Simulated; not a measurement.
# AgS8Bi6, a composed functional: a self-consistent calculation at fixed positions

Program: an electronic-structure code (development build), plane waves with its own PAW datasets. The cell is a crystal's, with a point defect. It was generated, and needn't be a real material.

## Input

Lengths are in Å, energies in eV and positions fractional. Keys for the starting density, mixing and convergence are left out.

```yaml
crystal:
  lattice:
    - [0.001179, 4.052866, 0.005547]
    - [6.972608, -2.024415, 0.010744]
    - [1.908992, -0.019475, -14.612814]
  atoms:
    - { symbol: Ag, position: [0.537321, 0.994944, 0.502534] }
    - { symbol: S, position: [0.107374, 0.204569, 0.766147] }
    - { symbol: S, position: [0.882514, 0.777656, 0.242903] }
    - { symbol: S, position: [0.170954, 0.410885, 0.12446] }
    - { symbol: S, position: [0.762655, 0.581808, 0.877488] }
    - { symbol: Bi, position: [0.433382, 0.914215, 0.826127] }
    - { symbol: Bi, position: [0.580733, 0.066177, 0.185355] }
    - { symbol: Bi, position: [0.113139, 0.296091, 0.923068] }
    - { symbol: Bi, position: [0.89871, 0.716342, 0.053414] }
    - { symbol: S, position: [0.931721, 0.770033, 0.458014] }
    - { symbol: S, position: [0.459326, 0.982386, 0.002053] }
    - { symbol: Bi, position: [0.212355, 0.511639, 0.381605] }
    - { symbol: Bi, position: [0.820183, 0.549899, 0.598706] }
    - { symbol: S, position: [0.400695, 0.782037, 0.660628] }
    - { symbol: S, position: [0.615633, 0.188746, 0.344898] }
kpoints:
  mp_grid: { grid: [5, 3, 2], shift: [0.0, 0.0, 0.0] }
magnetization:
  spin_polarized: false
scf:
  occupations: { method: fermi_dirac, width: 0.0159 }
  lower_state_search: "off"
hamiltonian:
  pseudopotentials: { kind: paw }
  xc: { exchange: pbe, correlation: pbe }
basis:
  ecutwfc: 420
```

## Result

- Free energy: -89187.6433 eV per cell, -5945.8429 eV per atom (its zero depends on the PAW datasets)
- Energy extrapolated to zero smearing: -89187.6410 eV per cell
- Valence electrons: 157
- k-points at the start of the run: 16
- Spin: not polarised

Electrons near each atom are the smooth valence density's integral over a sphere (radii in Å: Ag 1.40, S 1.32, Bi 1.40). The spheres may overlap, only waves up to 11 Å⁻¹ are summed, and the values aren't ionic charges.

| Atom | Electrons |
|---|---|
| Ag 1 | 17.96 |
| S 2 | 5.23 |
| S 3 | 5.14 |
| S 4 | 5.12 |
| S 5 | 5.18 |
| Bi 6 | 12.65 |
| Bi 7 | 12.64 |
| Bi 8 | 12.71 |
| Bi 9 | 12.66 |
| S 10 | 5.33 |
| S 11 | 5.36 |
| Bi 12 | 12.56 |
| Bi 13 | 12.73 |
| S 14 | 5.25 |
| S 15 | 5.21 |

Long-wave Fourier components of the smooth valence density, as its integral over the cell times exp(-iG·r), in electrons:

| h k l | d, Å | Re | Im |
|---|---|---|---|
| 0 0 1 | 14.616 | 0.76 | -1.18 |
| 0 0 2 | 7.308 | 19.4 | 7.14 |
| 0 1 0 | 6.916 | 10.8 | 13.0 |
| 0 1 1 | 6.585 | -0.56 | -7.61 |
| 0 1 -1 | 5.964 | 5.13 | -6.60 |
| 0 1 2 | 5.378 | 9.66 | 6.83 |
| 0 0 3 | 4.872 | -18.2 | 3.18 |
| 0 1 -2 | 4.731 | -15.2 | 8.80 |
| 0 1 3 | 4.246 | -24.3 | 1.58 |
| 1 0 0 | 3.890 | -8.25 | 4.38 |
| 1 -1 0 | 3.888 | -29.8 | 3.06 |
| 1 -1 -1 | 3.794 | 14.8 | -2.98 |
| 1 0 1 | 3.791 | 18.9 | -6.52 |
| 0 1 -3 | 3.763 | -40.2 | 3.04 |

This state isn't known to be the ground state.
